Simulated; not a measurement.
# PbGeS4Li2, PBE with spin-orbit coupling: a self-consistent calculation at fixed positions

Program: an electronic-structure code (development build), plane waves with its own PAW datasets. The cell is strained, with displaced atoms. It was generated, and needn't be a real material.

## Input

Lengths are in Å, energies in eV and positions fractional. Keys for the starting density, mixing and convergence are left out.

```yaml
crystal:
  lattice:
    - [-3.216005, 3.252771, 3.860406]
    - [3.259495, -3.264094, 3.906476]
    - [3.240319, 3.288407, -3.869923]
  atoms:
    - { symbol: Pb, position: [0.011075, 0.000794, 0.004191] }
    - { symbol: Ge, position: [0.506669, 0.506095, 0.000278] }
    - { symbol: S, position: [0.443814, 0.461945, 0.580419] }
    - { symbol: S, position: [0.532438, 0.135724, 0.998548] }
    - { symbol: S, position: [0.84702, 0.858423, 0.37263] }
    - { symbol: S, position: [0.143891, 0.535475, 0.001744] }
    - { symbol: Li, position: [0.753103, 0.266261, 0.505001] }
    - { symbol: Li, position: [0.238875, 0.742133, 0.489508] }
kpoints:
  mp_grid: { grid: [4, 4, 4], shift: [0.5, 0.5, 0.0] }
magnetization:
  noncollinear: true
  spin_orbit: true
scf:
  occupations: { method: fermi_dirac }
hamiltonian:
  pseudopotentials: { kind: paw_fr }
  xc: pbe
basis:
  ecutwfc: 420
```

## Result

- Free energy: -20264.0293 eV per cell, -2533.0037 eV per atom (its zero depends on the PAW datasets)
- Energy extrapolated to zero smearing: -20264.0293 eV per cell
- Valence electrons: 58
- k-points at the start of the run: 32
- Spin: spinor wavefunctions, with every site's spin moment under 0.01 μB

Electrons near each atom are the smooth valence density's integral over a sphere (radii in Å: Pb 1.40, Ge 1.40, S 1.32, Li 1.40). The spheres may overlap, only waves up to 11 Å⁻¹ are summed, and the values aren't ionic charges.

| Atom | Electrons |
|---|---|
| Pb 1 | 11.81 |
| Ge 2 | 13.41 |
| S 3 | 5.34 |
| S 4 | 5.33 |
| S 5 | 5.43 |
| S 6 | 5.38 |
| Li 7 | 2.82 |
| Li 8 | 2.88 |

Long-wave Fourier components of the smooth valence density, as its integral over the cell times exp(-iG·r), in electrons:

| h k l | d, Å | Re | Im |
|---|---|---|---|
| 0 1 0 | 5.012 | -4.44 | 0.45 |
| 0 1 -1 | 5.010 | -3.62 | 0.83 |
| 1 0 0 | 4.996 | -4.22 | -0.75 |
| 1 0 -1 | 4.957 | -4.17 | 0.14 |
| 0 0 1 | 4.628 | 19.1 | -1.38 |
| 1 -1 0 | 4.593 | 19.0 | -0.02 |
| 1 1 -1 | 3.883 | 8.77 | -1.14 |
| 1 -1 1 | 3.271 | 12.4 | -1.59 |
| 1 -1 -1 | 3.250 | 12.3 | 0.14 |
| 1 1 0 | 2.983 | 19.6 | 7.42 |
| 0 2 -1 | 2.980 | 19.7 | -9.00 |
| 1 1 -2 | 2.966 | 20.6 | 6.88 |
| 2 0 -1 | 2.951 | 20.2 | -9.80 |
| 1 0 1 | 2.744 | -0.77 | -4.23 |

This state isn't known to be the ground state.
